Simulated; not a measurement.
# KAg2PS4, a composed functional: a self-consistent calculation at fixed positions

Program: an electronic-structure code (development build), plane waves with its own PAW datasets. The cell is strained, with displaced atoms. It was generated, and needn't be a real material.

## Input

Lengths are in Å, energies in eV and positions fractional. Keys for the starting density, mixing and convergence are left out.

```yaml
crystal:
  lattice:
    - [-3.390168, 3.393803, 4.194733]
    - [3.399906, -3.380406, 4.191756]
    - [3.372421, 3.362659, -4.183833]
  atoms:
    - { symbol: K, position: [0.473585, 0.495162, 0.017594] }
    - { symbol: Ag, position: [0.714584, 0.220123, 0.470662] }
    - { symbol: Ag, position: [0.262357, 0.805997, 0.526963] }
    - { symbol: P, position: [0.986888, 0.011455, 0.979818] }
    - { symbol: S, position: [0.34347, 0.325168, 0.361504] }
    - { symbol: S, position: [0.705442, 0.053309, 0.057757] }
    - { symbol: S, position: [0.958176, 0.968859, 0.626523] }
    - { symbol: S, position: [0.981204, 0.634654, 0.933114] }
kpoints:
  mp_grid: { grid: [2, 2, 3], shift: [0, 0, 0] }
magnetization:
  spin_polarized: false
scf:
  occupations: { method: fermi_dirac }
hamiltonian:
  pseudopotentials: { kind: paw }
  xc: { exchange: pbe, correlation: pbe, exx: { coeff: 0.315 } }
basis:
  ecutwfc: 420
```

## Result

The hybrid ran on the mesh above. Its free energy and density were then corrected to a 4×4×4 mesh, by adding the change that a PBE run showed between the two meshes.

- Free energy: -21098.5581 eV per cell, -2637.3198 eV per atom (its zero depends on the PAW datasets)
- Valence electrons: 76
- k-points at the start of the run: 8
- Spin: not polarised

Electrons near each atom are the smooth valence density's integral over a sphere (radii in Å: K 1.40, Ag 1.40, P 1.39, S 1.32). The spheres may overlap, only waves up to 11 Å⁻¹ are summed, and the values aren't ionic charges.

| Atom | Electrons |
|---|---|
| K 1 | 7.83 |
| Ag 2 | 18.22 |
| Ag 3 | 17.88 |
| P 4 | 5.04 |
| S 5 | 5.36 |
| S 6 | 5.51 |
| S 7 | 5.50 |
| S 8 | 5.30 |

Long-wave Fourier components of the smooth valence density, as the integral over the cell of the density times exp(-iG·r), in electrons:

| h k l | d, Å | Re | Im |
|---|---|---|---|
| 0 1 0 | 5.275 | 8.62 | -2.44 |
| 1 0 0 | 5.270 | -3.29 | 1.06 |
| 1 0 -1 | 5.263 | -0.36 | -3.32 |
| 0 1 -1 | 5.253 | -1.52 | 0.39 |
| 1 -1 0 | 4.796 | -17.7 | -3.75 |
| 0 0 1 | 4.771 | -19.2 | -0.60 |
| 1 1 -1 | 4.193 | -26.1 | 2.11 |
| 1 -1 -1 | 3.386 | 24.2 | 5.61 |
| 1 -1 1 | 3.378 | 28.5 | 4.95 |
| 2 0 -1 | 3.158 | 31.3 | -2.27 |
| 0 2 -1 | 3.156 | 30.5 | -12.5 |
| 1 1 0 | 3.156 | 29.9 | 9.36 |
| 1 1 -2 | 3.143 | 32.1 | 9.65 |
| 1 -2 0 | 2.853 | -13.4 | 3.40 |

This state isn't known to be the ground state.
